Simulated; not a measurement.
# NiEr, r2SCAN: a self-consistent calculation at fixed positions

Program: an electronic-structure code (development build), plane waves with its own PAW datasets. The cell is a known structure type with other elements put in, at an estimated volume. It was generated, and needn't be a real material.

## Input

Lengths are in Å, energies in eV and positions fractional. Keys for the starting density, mixing and convergence are left out.

```yaml
crystal:
  lattice:
    - [3.25400093, 0.0, 0.0]
    - [0.0, 3.25400093, 0.0]
    - [0.0, 0.0, 3.25400093]
  atoms:
    - { symbol: Ni, position: [0.5, 0.5, 0.5], spin: 2.0 }
    - { symbol: Er, position: [0.0, 0.0, 0.0], spin: 3.0 }
kpoints:
  mp_grid: { grid: [6, 6, 6], shift: [0.0, 0.0, 0.0] }
magnetization:
  spin_polarized: true
scf:
  occupations: { method: fermi_dirac, width: 0.1395 }
hamiltonian:
  pseudopotentials: { kind: paw }
  xc: r2scan
basis:
  ecutwfc: 500
```

## Result

- Free energy: -17945.6849 eV per cell, -8972.8424 eV per atom (its zero depends on the PAW datasets)
- Energy extrapolated to zero smearing: -17945.6426 eV per cell
- Valence electrons: 40
- k-points at the start of the run: 112 (the crystal's symmetry wasn't imposed)
- Spin: collinear
- Total spin moment of the cell: about 3.0 μB

Electrons near each atom are the smooth valence density's integral over a sphere (radii in Å: Ni 1.38, Er 1.40). The spheres may overlap, only waves up to 11 Å⁻¹ are summed, and the values aren't ionic charges. The spin moments are the program's own, from other spheres that don't overlap.

| Atom | Electrons | Spin moment, μB |
|---|---|---|
| Ni 1 | 17.68 | 0.00 |
| Er 2 | 20.05 | 2.93 |

Long-wave Fourier components of the smooth valence density, as the integral over the cell of the density times exp(-iG·r), in electrons:

| h k l | d, Å | Re | Im |
|---|---|---|---|
| 0 0 1 | 3.254 | 0.94 | 0.00 |
| 0 1 0 | 3.254 | 0.94 | 0.00 |
| 1 0 0 | 3.254 | 0.94 | 0.00 |
| 0 1 1 | 2.301 | 23.3 | 0.00 |
| 0 1 -1 | 2.301 | 23.3 | 0.00 |
| 1 0 1 | 2.301 | 23.3 | 0.00 |
| 1 0 -1 | 2.301 | 23.3 | 0.00 |
| 1 1 0 | 2.301 | 23.3 | 0.00 |
| 1 -1 0 | 2.301 | 23.3 | 0.00 |
| 1 1 1 | 1.879 | -0.44 | 0.00 |
| 1 1 -1 | 1.879 | -0.44 | 0.00 |
| 1 -1 1 | 1.879 | -0.44 | 0.00 |
| 1 -1 -1 | 1.879 | -0.44 | 0.00 |
| 0 0 2 | 1.627 | 16.2 | 0.00 |

This state isn't known to be the ground state. An open f shell has many self-consistent states, and a run often ends in a higher one.
